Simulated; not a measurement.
# Ir2, PBE: a self-consistent calculation at fixed positions

Program: an electronic-structure code (development build), plane waves with its own PAW datasets. The system is an isolated atom, molecule or cluster in a periodic box.

## Input

Lengths are in Å, energies in eV and positions fractional. Keys for the starting density, mixing and convergence are left out.

```yaml
crystal:
  lattice:
    - [9.112301, 0.0, 0.0]
    - [0.0, 6.528512, 0.0]
    - [0.0, 0.0, 10.086144]
  atoms:
    - { symbol: Ir, position: [0.215312, 0.029708, 0.731814] }
    - { symbol: Ir, position: [0.054611, 0.129884, 0.503535] }
kpoints:
  mp_grid: { grid: [1, 1, 1], shift: [0.0, 0.0, 0.0] }
magnetization:
  spin_polarized: false
scf:
  occupations: { method: fermi_dirac }
  lower_state_search: "off"
hamiltonian:
  pseudopotentials: { kind: paw }
  xc: pbe
basis:
  ecutwfc: 420
```

## Result

- Free energy: -23858.0266 eV per cell, -11929.0133 eV per atom (its zero depends on the PAW datasets)
- Energy extrapolated to zero smearing: -23857.6680 eV per cell
- Valence electrons: 34
- k-points at the start of the run: 1
- Spin: not polarised

Electrons near each atom are the smooth valence density's integral over a sphere (radii in Å: Ir 1.40). The spheres may overlap, only waves up to 11 Å⁻¹ are summed, and the values aren't ionic charges.

| Atom | Electrons |
|---|---|
| Ir 1 | 15.32 |
| Ir 2 | 15.32 |

Long-wave Fourier components of the smooth valence density, as its integral over the cell times exp(-iG·r), in electrons:

| h k l | d, Å | Re | Im |
|---|---|---|---|
| 0 0 1 | 10.086 | -18.1 | 16.5 |
| 1 0 0 | 9.112 | 18.5 | -20.9 |
| 1 0 1 | 6.761 | 0.18 | 10.7 |
| 1 0 -1 | 6.761 | -29.2 | 3.19 |
| 0 1 0 | 6.529 | 24.9 | -13.6 |
| 0 1 1 | 5.481 | -8.46 | 24.7 |
| 0 1 -1 | 5.481 | -14.4 | -3.50 |
| 1 1 0 | 5.307 | 6.04 | -26.8 |
| 1 -1 0 | 5.307 | 18.2 | -6.56 |
| 0 0 2 | 5.043 | 0.38 | -4.10 |
| 1 1 1 | 4.697 | 8.23 | 14.4 |
| 1 1 -1 | 4.697 | -18.9 | 13.2 |
| 1 -1 1 | 4.697 | -0.59 | 1.13 |
| 1 -1 -1 | 4.697 | -24.4 | -10.1 |

This state isn't known to be the ground state.
